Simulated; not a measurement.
# Sb8Zr8Pd8, a composed functional: a self-consistent calculation at fixed positions

Program: an electronic-structure code (development build), plane waves with its own PAW datasets. The cell is strained, with displaced atoms. It was generated, and needn't be a real material.

## Input

Lengths are in Å, energies in eV and positions fractional. Keys for the starting density, mixing and convergence are left out.

```yaml
crystal:
  lattice:
    - [6.858896, -0.058659, -0.013719]
    - [-0.073844, 8.779921, -0.281699]
    - [-0.015845, -0.258448, 8.194597]
  atoms:
    - { symbol: Sb, position: [0.254211, 0.136435, 0.114598] }
    - { symbol: Sb, position: [0.239566, 0.657113, 0.080654] }
    - { symbol: Sb, position: [0.224954, 0.373349, 0.611541] }
    - { symbol: Sb, position: [0.249118, 0.877205, 0.642521] }
    - { symbol: Sb, position: [0.755343, 0.121486, 0.409194] }
    - { symbol: Sb, position: [0.75241, 0.624268, 0.360268] }
    - { symbol: Sb, position: [0.73906, 0.399601, 0.913816] }
    - { symbol: Sb, position: [0.715057, 0.892394, 0.894338] }
    - { symbol: Zr, position: [0.592573, 0.118286, 0.680731] }
    - { symbol: Zr, position: [0.510506, 0.619576, 0.726921] }
    - { symbol: Zr, position: [0.97602, 0.415836, 0.218645] }
    - { symbol: Zr, position: [0.956086, 0.852215, 0.245098] }
    - { symbol: Zr, position: [0.036145, 0.120989, 0.825416] }
    - { symbol: Zr, position: [0.01701, 0.623552, 0.799964] }
    - { symbol: Zr, position: [0.48707, 0.385895, 0.321882] }
    - { symbol: Zr, position: [0.436039, 0.862048, 0.270957] }
    - { symbol: Pd, position: [0.6184, 0.121119, 0.034217] }
    - { symbol: Pd, position: [0.639758, 0.598844, 0.084942] }
    - { symbol: Pd, position: [0.858024, 0.365585, 0.592577] }
    - { symbol: Pd, position: [0.869948, 0.903767, 0.565907] }
    - { symbol: Pd, position: [0.145083, 0.129235, 0.42418] }
    - { symbol: Pd, position: [0.130327, 0.585585, 0.417832] }
    - { symbol: Pd, position: [0.360058, 0.378691, 0.92651] }
    - { symbol: Pd, position: [0.352927, 0.886192, 0.919897] }
kpoints:
  mp_grid: { grid: [3, 2, 3], shift: [0.0, 0.5, 0.5] }
magnetization:
  spin_polarized: false
scf:
  occupations: { method: cold, width: 0.0136 }
  lower_state_search: "off"
hamiltonian:
  pseudopotentials: { kind: paw }
  xc: { exchange: { rpbe: 0.28, rpw86: 0.72 }, correlation: pbe }
basis:
  ecutwfc: 420
```

## Result

- Free energy: -141962.3358 eV per cell, -5915.0973 eV per atom (its zero depends on the PAW datasets)
- Energy extrapolated to zero smearing: -141962.3357 eV per cell
- Valence electrons: 360
- k-points at the start of the run: 9
- Spin: not polarised

Electrons near each atom are the smooth valence density's integral over a sphere (radii in Å: Sb 1.40, Zr 1.40, Pd 1.40). The spheres may overlap, only waves up to 11 Å⁻¹ are summed, and the values aren't ionic charges.

| Atom | Electrons |
|---|---|
| Sb 1 | 13.37 |
| Sb 2 | 13.47 |
| Sb 3 | 13.42 |
| Sb 4 | 13.39 |
| Sb 5 | 13.52 |
| Sb 6 | 13.63 |
| Sb 7 | 13.55 |
| Sb 8 | 13.48 |
| Zr 9 | 10.16 |
| Zr 10 | 9.93 |
| Zr 11 | 10.21 |
| Zr 12 | 10.08 |
| Zr 13 | 9.97 |
| Zr 14 | 10.01 |
| Zr 15 | 9.95 |
| Zr 16 | 9.99 |
| Pd 17 | 17.54 |
| Pd 18 | 17.79 |
| Pd 19 | 17.47 |
| Pd 20 | 17.50 |
| Pd 21 | 17.39 |
| Pd 22 | 17.56 |
| Pd 23 | 17.39 |
| Pd 24 | 17.76 |

Long-wave Fourier components of the smooth valence density, as its integral over the cell times exp(-iG·r), in electrons:

| h k l | d, Å | Re | Im |
|---|---|---|---|
| 0 1 0 | 8.766 | -3.56 | -3.07 |
| 0 0 1 | 8.182 | 5.66 | 3.43 |
| 1 0 0 | 6.858 | 1.16 | 0.04 |
| 0 1 -1 | 6.181 | -8.73 | -1.66 |
| 0 1 1 | 5.800 | 3.78 | 18.3 |
| 1 -1 0 | 5.447 | -7.15 | -0.83 |
| 1 1 0 | 5.357 | -0.35 | -1.57 |
| 1 0 -1 | 5.268 | -57.9 | -1.02 |
| 1 0 1 | 5.244 | -57.5 | -7.55 |
| 1 -1 1 | 4.611 | -17.0 | -21.6 |
| 1 1 -1 | 4.572 | 2.21 | -17.9 |
| 1 -1 -1 | 4.461 | 6.26 | -1.92 |
| 1 1 1 | 4.397 | -4.84 | 2.02 |
| 0 2 0 | 4.383 | 21.7 | -0.03 |

This state isn't known to be the ground state.
